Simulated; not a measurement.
# AgSb2F12, a composed functional: a self-consistent calculation at fixed positions

Program: an electronic-structure code (development build), plane waves with its own PAW datasets. The cell is a slab in vacuum. It was generated, and needn't be a real material.

## Input

Lengths are in Å, energies in eV and positions fractional. Keys for the starting density, mixing and convergence are left out.

```yaml
crystal:
  lattice:
    - [5.498716, 0.0, 0.0]
    - [-1.174934, -9.46487, 0.0]
    - [0.0, 0.0, 20.96032024]
  atoms:
    - { symbol: Ag, position: [0.897732, 0.447752, 0.46890585] }
    - { symbol: Sb, position: [0.89057, 0.051833, 0.573808] }
    - { symbol: Sb, position: [0.404035, 0.577675, 0.57159071] }
    - { symbol: F, position: [0.377438, 0.174909, 0.44563945] }
    - { symbol: F, position: [0.324136, 0.675814, 0.49023108] }
    - { symbol: F, position: [0.201529, 0.165558, 0.59447185] }
    - { symbol: F, position: [0.119389, 0.458529, 0.54681801] }
    - { symbol: F, position: [0.592002, 0.96804, 0.55867939] }
    - { symbol: F, position: [0.718357, 0.68385, 0.58456045] }
    - { symbol: F, position: [0.041408, 0.937932, 0.52418324] }
    - { symbol: F, position: [0.675003, 0.937444, 0.40552816] }
    - { symbol: F, position: [0.174588, 0.414519, 0.41869742] }
    - { symbol: F, position: [0.515534, 0.444675, 0.52524807] }
    - { symbol: F, position: [0.865697, 0.174387, 0.49519642] }
    - { symbol: F, position: [0.819802, 0.676767, 0.43027329] }
kpoints:
  mp_grid: { grid: [4, 2, 1], shift: [0.5, 0.0, 0.0] }
magnetization:
  spin_polarized: false
scf:
  occupations: { method: fermi_dirac }
  lower_state_search: "off"
hamiltonian:
  pseudopotentials: { kind: paw }
  xc:
    exchange: { pbe: { weight: 1.0, kappa: 1.182, mu: 0.1499 } }
    correlation: lda
efield:
  axis: 3
  dipole_correction: true
basis:
  ecutwfc: 420
```

## Result

- Free energy: -30281.6831 eV per cell, -2018.7789 eV per atom (its zero depends on the PAW datasets)
- Energy extrapolated to zero smearing: -30281.3129 eV per cell
- Valence electrons: 133
- k-points at the start of the run: 4
- Spin: not polarised

Electrons near each atom are the smooth valence density's integral over a sphere (radii in Å: Ag 1.40, Sb 1.40, F 0.96). The spheres may overlap, only waves up to 11 Å⁻¹ are summed, and the values aren't ionic charges.

| Atom | Electrons |
|---|---|
| Ag 1 | 17.88 |
| Sb 2 | 14.09 |
| Sb 3 | 13.98 |
| F 4 | 6.34 |
| F 5 | 6.65 |
| F 6 | 6.67 |
| F 7 | 6.80 |
| F 8 | 6.78 |
| F 9 | 6.72 |
| F 10 | 6.77 |
| F 11 | 6.30 |
| F 12 | 6.56 |
| F 13 | 6.83 |
| F 14 | 6.65 |
| F 15 | 6.41 |

Long-wave Fourier components of the smooth valence density, as the integral over the cell of the density times exp(-iG·r), in electrons:

| h k l | d, Å | Re | Im |
|---|---|---|---|
| 0 0 1 | 20.960 | -122 | 9.95 |
| 0 0 2 | 10.480 | 93.3 | -16.9 |
| 0 1 0 | 9.465 | -14.7 | -4.20 |
| 0 1 1 | 8.626 | 13.7 | 8.71 |
| 0 1 -1 | 8.626 | 16.2 | -0.01 |
| 0 1 2 | 7.024 | -12.7 | -12.9 |
| 0 1 -2 | 7.024 | -18.3 | 3.40 |
| 0 0 3 | 6.987 | -54.6 | 19.1 |
| 0 1 3 | 5.621 | 10.9 | 16.1 |
| 0 1 -3 | 5.621 | 20.2 | -5.64 |
| 1 0 0 | 5.457 | 11.7 | 8.88 |
| 1 0 1 | 5.281 | -8.51 | -10.4 |
| 1 0 -1 | 5.281 | -14.5 | -5.89 |
| 0 0 4 | 5.240 | 16.2 | -16.4 |

This state isn't known to be the ground state.
